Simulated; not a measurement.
# I6Cs2Pt, PBEsol: a self-consistent calculation at fixed positions

Program: an electronic-structure code (development build), plane waves with its own PAW datasets. The cell is strained, with displaced atoms. It was generated, and needn't be a real material.

## Input

Lengths are in Å, energies in eV and positions fractional. Keys for the starting density, mixing and convergence are left out.

```yaml
crystal:
  lattice:
    - [-0.304401, 5.496657, 5.119138]
    - [5.375371, -0.326603, 5.141339]
    - [5.383603, 5.52709, -0.334835]
  atoms:
    - { symbol: I, position: [0.23334, 0.232163, 0.766301] }
    - { symbol: I, position: [0.750421, 0.759093, 0.244614] }
    - { symbol: I, position: [0.76457, 0.224212, 0.258304] }
    - { symbol: I, position: [0.245463, 0.751916, 0.762025] }
    - { symbol: I, position: [0.241702, 0.754936, 0.241633] }
    - { symbol: I, position: [0.759689, 0.248897, 0.751623] }
    - { symbol: Cs, position: [0.249895, 0.250079, 0.256112] }
    - { symbol: Cs, position: [0.745491, 0.760454, 0.752709] }
    - { symbol: Pt, position: [0.98463, 0.008137, 0.015225] }
kpoints:
  mp_grid: { grid: [3, 3, 3], shift: [0.5, 0.5, 0.0] }
magnetization:
  spin_polarized: false
scf:
  occupations: { method: fermi_dirac, width: 0.0905 }
  lower_state_search: "off"
hamiltonian:
  pseudopotentials: { kind: paw }
  xc: pbesol
basis:
  ecutwfc: 420
```

## Result

- Free energy: -68155.9407 eV per cell, -7572.8823 eV per atom (its zero depends on the PAW datasets)
- Energy extrapolated to zero smearing: -68155.9209 eV per cell
- Valence electrons: 138
- k-points at the start of the run: 14
- Spin: not polarised

Electrons near each atom are the smooth valence density's integral over a sphere (radii in Å: I 1.40, Cs 1.40, Pt 1.40). The spheres may overlap, only waves up to 11 Å⁻¹ are summed, and the values aren't ionic charges.

| Atom | Electrons |
|---|---|
| I 1 | 15.17 |
| I 2 | 15.15 |
| I 3 | 15.15 |
| I 4 | 15.07 |
| I 5 | 15.07 |
| I 6 | 15.08 |
| Cs 7 | 6.69 |
| Cs 8 | 6.69 |
| Pt 9 | 17.10 |

Long-wave Fourier components of the smooth valence density, as the integral over the cell of the density times exp(-iG·r), in electrons:

| h k l | d, Å | Re | Im |
|---|---|---|---|
| 0 0 1 | 6.495 | 19.1 | -1.56 |
| 0 1 0 | 6.456 | 22.1 | -0.54 |
| 1 0 0 | 6.431 | 20.7 | 1.52 |
| 1 1 1 | 5.973 | 20.7 | -0.67 |
| 1 0 1 | 5.659 | 31.3 | -2.56 |
| 0 1 1 | 5.518 | 31.2 | -1.74 |
| 1 1 0 | 5.282 | 31.2 | -0.52 |
| 1 -1 0 | 4.066 | -2.02 | 5.48 |
| 0 1 -1 | 3.998 | -2.35 | 3.25 |
| 1 0 -1 | 3.936 | -2.41 | -0.58 |
| 1 1 2 | 3.845 | -2.50 | -0.90 |
| 2 1 1 | 3.738 | -2.30 | -3.17 |
| 1 2 1 | 3.706 | -2.34 | -5.11 |
| 1 -1 1 | 3.484 | 14.6 | 0.00 |

This state isn't known to be the ground state.
